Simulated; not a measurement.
# Zr6In2, r2SCAN: a self-consistent calculation at fixed positions

Program: an electronic-structure code (development build), plane waves with its own PAW datasets. The cell is strained, with displaced atoms. It was generated, and needn't be a real material.

## Input

Lengths are in Å, energies in eV and positions fractional. Keys for the starting density, mixing and convergence are left out.

```yaml
crystal:
  lattice:
    - [8.959362, 0.044263, -0.117527]
    - [0.022131, 4.451324, -0.008449]
    - [-0.058763, -0.008449, 4.410653]
  atoms:
    - { symbol: Zr, position: [0.005896, 0.495044, 0.502864] }
    - { symbol: Zr, position: [0.504029, 0.500603, 0.49914] }
    - { symbol: Zr, position: [0.246262, 0.981133, 0.490917] }
    - { symbol: Zr, position: [0.763419, 0.011023, 0.51058] }
    - { symbol: Zr, position: [0.244134, 0.473582, 0.973254] }
    - { symbol: Zr, position: [0.746762, 0.504603, 0.990894] }
    - { symbol: In, position: [0.993781, 0.00115, 0.00361] }
    - { symbol: In, position: [0.500491, 0.010851, 0.020965] }
kpoints:
  mp_grid: { grid: [2, 4, 4], shift: [0.5, 0.0, 0.5] }
magnetization:
  spin_polarized: false
scf:
  occupations: { method: fermi_dirac }
  lower_state_search: "off"
hamiltonian:
  pseudopotentials: { kind: paw }
  xc: r2scan
basis:
  ecutwfc: 500
```

## Result

- Free energy: -36395.9952 eV per cell, -4549.4994 eV per atom (its zero depends on the PAW datasets)
- Energy extrapolated to zero smearing: -36395.8797 eV per cell
- Valence electrons: 98
- k-points at the start of the run: 16
- Spin: not polarised

Electrons near each atom are the smooth valence density's integral over a sphere (radii in Å: Zr 1.40, In 1.40). The spheres may overlap, only waves up to 11 Å⁻¹ are summed, and the values aren't ionic charges.

| Atom | Electrons |
|---|---|
| Zr 1 | 10.11 |
| Zr 2 | 10.03 |
| Zr 3 | 10.07 |
| Zr 4 | 10.08 |
| Zr 5 | 10.08 |
| Zr 6 | 10.07 |
| In 7 | 11.73 |
| In 8 | 11.68 |

Long-wave Fourier components of the smooth valence density, as its integral over the cell times exp(-iG·r), in electrons:

| h k l | d, Å | Re | Im |
|---|---|---|---|
| 1 0 0 | 8.957 | 1.36 | 0.35 |
| 2 0 0 | 4.478 | 2.98 | -0.30 |
| 0 1 0 | 4.451 | 2.92 | -1.75 |
| 0 0 1 | 4.410 | 2.71 | 0.58 |
| 1 1 0 | 4.002 | 0.66 | 0.61 |
| 1 0 -1 | 3.998 | -0.58 | -0.66 |
| 1 -1 0 | 3.970 | 0.79 | 0.17 |
| 1 0 1 | 3.915 | -0.75 | 1.88 |
| 2 0 -1 | 3.184 | 3.43 | 2.53 |
| 2 1 0 | 3.173 | 3.59 | 2.61 |
| 2 -1 0 | 3.142 | 3.53 | 3.03 |
| 0 1 -1 | 3.138 | 3.54 | 1.08 |
| 0 1 1 | 3.127 | 3.87 | -4.15 |
| 2 0 1 | 3.101 | 3.49 | -2.66 |

This state isn't known to be the ground state.
